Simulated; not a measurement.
# CsO2Cu3, r2SCAN: a self-consistent calculation at fixed positions

Program: an electronic-structure code (development build), plane waves with its own PAW datasets. The cell matches entry 1534985 of the Crystallography Open Database, at 1.045 times its volume per atom.

## Input

Lengths are in Å, energies in eV and positions fractional. Keys for the starting density, mixing and convergence are left out.

```yaml
crystal:
  lattice:
    - [5.32769564, 0.0, 0.0]
    - [-2.66384782, 4.61391635, 0.0]
    - [0.0, 0.0, 5.52253708]
  atoms:
    - { symbol: Cs, position: [0.0, 0.0, 0.5] }
    - { symbol: O, position: [0.3333, 0.6667, 0.19] }
    - { symbol: O, position: [0.6667, 0.3333, 0.81] }
    - { symbol: Cu, position: [0.5, 0.5, 0.0] }
    - { symbol: Cu, position: [0.5, 0.0, 0.0] }
    - { symbol: Cu, position: [0.0, 0.5, 0.0] }
kpoints:
  mp_grid: { grid: [4, 4, 3], shift: [0.0, 0.0, 0.5] }
magnetization:
  spin_polarized: true
scf:
  occupations: { method: gaussian, width: 0.0727 }
hamiltonian:
  pseudopotentials: { kind: paw }
  xc: r2scan
basis:
  ecutwfc: 500
```

## Result

- Free energy: -26716.3985 eV per cell, -4452.7331 eV per atom (its zero depends on the PAW datasets)
- Energy extrapolated to zero smearing: -26716.3985 eV per cell
- Valence electrons: 78
- k-points at the start of the run: 17
- Spin: collinear, with every site's spin moment under 0.01 μB

Electrons near each atom are the smooth valence density's integral over a sphere (radii in Å: Cs 1.40, O 0.95, Cu 1.40). The spheres may overlap, only waves up to 11 Å⁻¹ are summed, and the values aren't ionic charges.

| Atom | Electrons |
|---|---|
| Cs 1 | 6.70 |
| O 2 | 5.67 |
| O 3 | 5.67 |
| Cu 4 | 19.04 |
| Cu 5 | 19.04 |
| Cu 6 | 19.04 |

Long-wave Fourier components of the smooth valence density, as its integral over the cell times exp(-iG·r), in electrons:

| h k l | d, Å | Re | Im |
|---|---|---|---|
| 0 0 1 | 5.522 | 49.9 | 0.00 |
| 1 -1 0 | 4.614 | -16.8 | 0.00 |
| 0 1 0 | 4.614 | -16.7 | 0.00 |
| 1 0 0 | 4.614 | -16.7 | 0.00 |
| 1 -1 1 | 3.541 | -13.3 | 0.00 |
| 1 -1 -1 | 3.541 | -29.1 | 0.00 |
| 0 1 1 | 3.541 | -13.3 | 0.00 |
| 0 1 -1 | 3.541 | -29.1 | 0.00 |
| 1 0 1 | 3.541 | -29.1 | 0.00 |
| 1 0 -1 | 3.541 | -13.3 | 0.00 |
| 0 0 2 | 2.761 | 38.2 | 0.00 |
| 2 -1 0 | 2.664 | -3.34 | 0.00 |
| 1 -2 0 | 2.664 | -3.34 | 0.00 |
| 1 1 0 | 2.664 | -3.34 | 0.00 |

This state isn't known to be the ground state.
